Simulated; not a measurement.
# Os2Hf2, a composed functional +U: a self-consistent calculation at fixed positions

Program: an electronic-structure code (development build), plane waves with its own PAW datasets. The cell is strained, with displaced atoms. It was generated, and needn't be a real material.

## Input

Lengths are in Å, energies in eV and positions fractional. Keys for the starting density, mixing and convergence are left out.

```yaml
crystal:
  lattice:
    - [6.422566, 0.039194, -0.022972]
    - [0.019597, 3.104953, -0.059659]
    - [-0.011486, -0.059659, 3.109775]
  atoms:
    - { symbol: Os, position: [0.267091, 0.491907, 0.465726] }
    - { symbol: Os, position: [0.750956, 0.48944, 0.453608] }
    - { symbol: Hf, position: [0.993287, 0.027346, 0.970732] }
    - { symbol: Hf, position: [0.499787, 0.996882, 0.008667] }
kpoints:
  mp_grid: { grid: [3, 6, 6], shift: [0.0, 0.5, 0.5] }
magnetization:
  spin_polarized: false
scf:
  occupations: { method: fermi_dirac, width: 0.0266 }
  lower_state_search: "off"
hamiltonian:
  pseudopotentials: { kind: paw }
  xc: { exchange: r2scan, correlation: pbe }
  hubbard:
    projectors: all-electron-ortho-atomic
    sites: [{ species: Os, l: d, u_eff: 0.73 }]
basis:
  ecutwfc: 500
```

## Result

- Free energy: -54253.6000 eV per cell, -13563.4000 eV per atom (its zero depends on the PAW datasets)
- Energy extrapolated to zero smearing: -54253.5988 eV per cell
- Valence electrons: 84
- k-points at the start of the run: 54
- Spin: not polarised

Electrons near each atom are the smooth valence density's integral over a sphere (radii in Å: Os 1.40, Hf 1.40). The spheres may overlap, only waves up to 11 Å⁻¹ are summed, and the values aren't ionic charges.

| Atom | Electrons |
|---|---|
| Os 1 | 15.22 |
| Os 2 | 15.28 |
| Hf 3 | 24.42 |
| Hf 4 | 24.60 |

Eigenvalues of the Hubbard occupation matrices (for one spin):

- Os 1 5d: 0.54 0.57 0.80 0.81 0.82
- Os 2 5d: 0.55 0.57 0.80 0.82 0.82

Long-wave Fourier components of the smooth valence density, as its integral over the cell times exp(-iG·r), in electrons:

| h k l | d, Å | Re | Im |
|---|---|---|---|
| 1 0 0 | 6.422 | -1.46 | 1.03 |
| 2 0 0 | 3.211 | 16.9 | 3.84 |
| 0 0 1 | 3.108 | 17.1 | -2.51 |
| 0 1 0 | 3.103 | 16.5 | -3.85 |
| 1 1 0 | 2.808 | 0.84 | -2.51 |
| 1 0 -1 | 2.805 | 0.03 | -3.36 |
| 1 0 1 | 2.790 | 1.06 | 4.90 |
| 1 -1 0 | 2.781 | 0.32 | 3.73 |
| 2 1 0 | 2.245 | 39.8 | -1.58 |
| 2 0 -1 | 2.241 | 38.9 | -5.06 |
| 0 1 -1 | 2.239 | 38.7 | -6.16 |
| 2 0 1 | 2.226 | 38.8 | 4.60 |
| 2 -1 0 | 2.218 | 38.7 | 1.10 |
| 0 1 1 | 2.155 | 37.3 | 3.27 |

This state isn't known to be the ground state.
